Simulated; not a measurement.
# Pd2TlAl3, HSE06: a self-consistent calculation at fixed positions

Program: an electronic-structure code (development build), plane waves with its own PAW datasets. The cell is a known structure type with other elements put in, then strained and with its atoms displaced. It was generated, and needn't be a real material.

## Input

Lengths are in Å, energies in eV and positions fractional. Keys for the starting density, mixing and convergence are left out.

```yaml
crystal:
  lattice:
    - [5.401137, 0.041738, -0.090788]
    - [-2.664422, 4.583694, 0.119847]
    - [-0.069666, 0.06597, 4.311147]
  atoms:
    - { symbol: Pd, position: [0.341702, 0.67121, 0.018248] }
    - { symbol: Pd, position: [0.64766, 0.328068, 0.998176] }
    - { symbol: Tl, position: [0.003355, 0.02125, 0.992394] }
    - { symbol: Al, position: [0.501013, 0.001986, 0.486042] }
    - { symbol: Al, position: [0.497723, 0.49687, 0.505704] }
    - { symbol: Al, position: [0.002589, 0.492934, 0.498966] }
kpoints:
  mp_grid: { grid: [2, 3, 3], shift: [0, 0, 0] }
magnetization:
  spin_polarized: false
scf:
  occupations: { method: methfessel_paxton, width: 0.0111 }
hamiltonian:
  pseudopotentials: { kind: paw }
  xc: hse06
basis:
  ecutwfc: 420
```

## Result

The hybrid ran on the mesh above. Its free energy and density were then corrected to a 4×4×4 mesh, by adding the change that a PBE run showed between the two meshes.

- Free energy: -27013.8760 eV per cell, -4502.3127 eV per atom (its zero depends on the PAW datasets)
- Valence electrons: 58
- k-points at the start of the run: 10
- Spin: not polarised

Electrons near each atom are the smooth valence density's integral over a sphere (radii in Å: Pd 1.40, Tl 1.40, Al 1.40). The spheres may overlap, only waves up to 11 Å⁻¹ are summed, and the values aren't ionic charges.

| Atom | Electrons |
|---|---|
| Pd 1 | 17.45 |
| Pd 2 | 17.45 |
| Tl 3 | 11.27 |
| Al 4 | 2.24 |
| Al 5 | 2.25 |
| Al 6 | 2.14 |

Long-wave Fourier components of the smooth valence density, as its integral over the cell times exp(-iG·r), in electrons:

| h k l | d, Å | Re | Im |
|---|---|---|---|
| 1 0 0 | 4.690 | -8.86 | -0.82 |
| 1 -1 0 | 4.624 | -5.24 | 0.74 |
| 0 1 0 | 4.602 | -5.91 | -1.43 |
| 0 0 1 | 4.308 | 34.2 | -1.14 |
| 1 -1 -1 | 3.224 | -4.40 | -0.70 |
| 0 1 1 | 3.196 | -2.19 | -0.13 |
| 1 0 -1 | 3.193 | -4.66 | -1.61 |
| 1 0 1 | 3.153 | -7.22 | 0.54 |
| 0 1 -1 | 3.096 | -5.01 | -1.85 |
| 1 -1 1 | 3.084 | -1.76 | 1.38 |
| 2 -1 0 | 2.699 | 27.0 | 1.94 |
| 1 1 0 | 2.687 | 26.9 | -0.15 |
| 1 -2 0 | 2.649 | 26.6 | 2.01 |
| 2 0 0 | 2.345 | -1.19 | -0.63 |

This state isn't known to be the ground state.
